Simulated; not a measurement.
# Sr2Au2Sn2, PBEsol: a self-consistent calculation at fixed positions

Program: an electronic-structure code (development build), plane waves with its own PAW datasets. The cell is a known structure type with other elements put in, at an estimated volume, with no exact symmetry. It was generated, and needn't be a real material.

## Input

Lengths are in Å, energies in eV and positions fractional. Keys for the starting density, mixing and convergence are left out.

```yaml
crystal:
  lattice:
    - [2.33953687, 4.05833094, 0.01038904]
    - [-2.33610183, 4.05634765, 0.00425633]
    - [0.01109743, 0.01530081, 8.65061451]
  atoms:
    - { symbol: Sr, position: [0.316419, 0.353481, 0.240252] }
    - { symbol: Sr, position: [0.624311, 0.695438, 0.757855] }
    - { symbol: Au, position: [0.002522, 0.989303, 0.999091] }
    - { symbol: Au, position: [0.012543, 0.004246, 0.498704] }
    - { symbol: Sn, position: [0.350082, 0.317037, 0.75146] }
    - { symbol: Sn, position: [0.678819, 0.667423, 0.2502] }
kpoints:
  mp_grid: { grid: [5, 5, 2], shift: [0.5, 0.0, 0.5] }
magnetization:
  spin_polarized: false
scf:
  occupations: { method: fermi_dirac }
  lower_state_search: "off"
hamiltonian:
  pseudopotentials: { kind: paw }
  xc: pbesol
basis:
  ecutwfc: 420
```

## Result

- Free energy: -44894.9781 eV per cell, -7482.4963 eV per atom (its zero depends on the PAW datasets)
- Energy extrapolated to zero smearing: -44894.9040 eV per cell
- Valence electrons: 86
- k-points at the start of the run: 25
- Spin: not polarised

Electrons near each atom are the smooth valence density's integral over a sphere (radii in Å: Sr 1.40, Au 1.40, Sn 1.40). The spheres may overlap, only waves up to 11 Å⁻¹ are summed, and the values aren't ionic charges.

| Atom | Electrons |
|---|---|
| Sr 1 | 8.32 |
| Sr 2 | 8.34 |
| Au 3 | 17.69 |
| Au 4 | 17.66 |
| Sn 5 | 12.39 |
| Sn 6 | 12.37 |

Long-wave Fourier components of the smooth valence density, as its integral over the cell times exp(-iG·r), in electrons:

| h k l | d, Å | Re | Im |
|---|---|---|---|
| 0 0 1 | 8.651 | 1.08 | -0.04 |
| 0 0 2 | 4.325 | -4.15 | 0.47 |
| 1 1 0 | 4.057 | 12.5 | -0.51 |
| 1 0 0 | 4.053 | 11.7 | -1.74 |
| 0 1 0 | 4.050 | 14.0 | 1.04 |
| 1 1 1 | 3.678 | -6.23 | 3.26 |
| 1 0 1 | 3.676 | 6.72 | -2.61 |
| 0 1 -1 | 3.668 | -7.42 | -1.15 |
| 1 1 -1 | 3.668 | 5.69 | 1.30 |
| 0 1 1 | 3.667 | 6.69 | 3.52 |
| 1 0 -1 | 3.664 | -7.41 | 3.92 |
| 1 1 2 | 2.964 | 36.5 | -0.54 |
| 1 0 2 | 2.963 | 35.6 | -0.81 |
| 0 1 -2 | 2.957 | 35.3 | -0.25 |

This state isn't known to be the ground state.
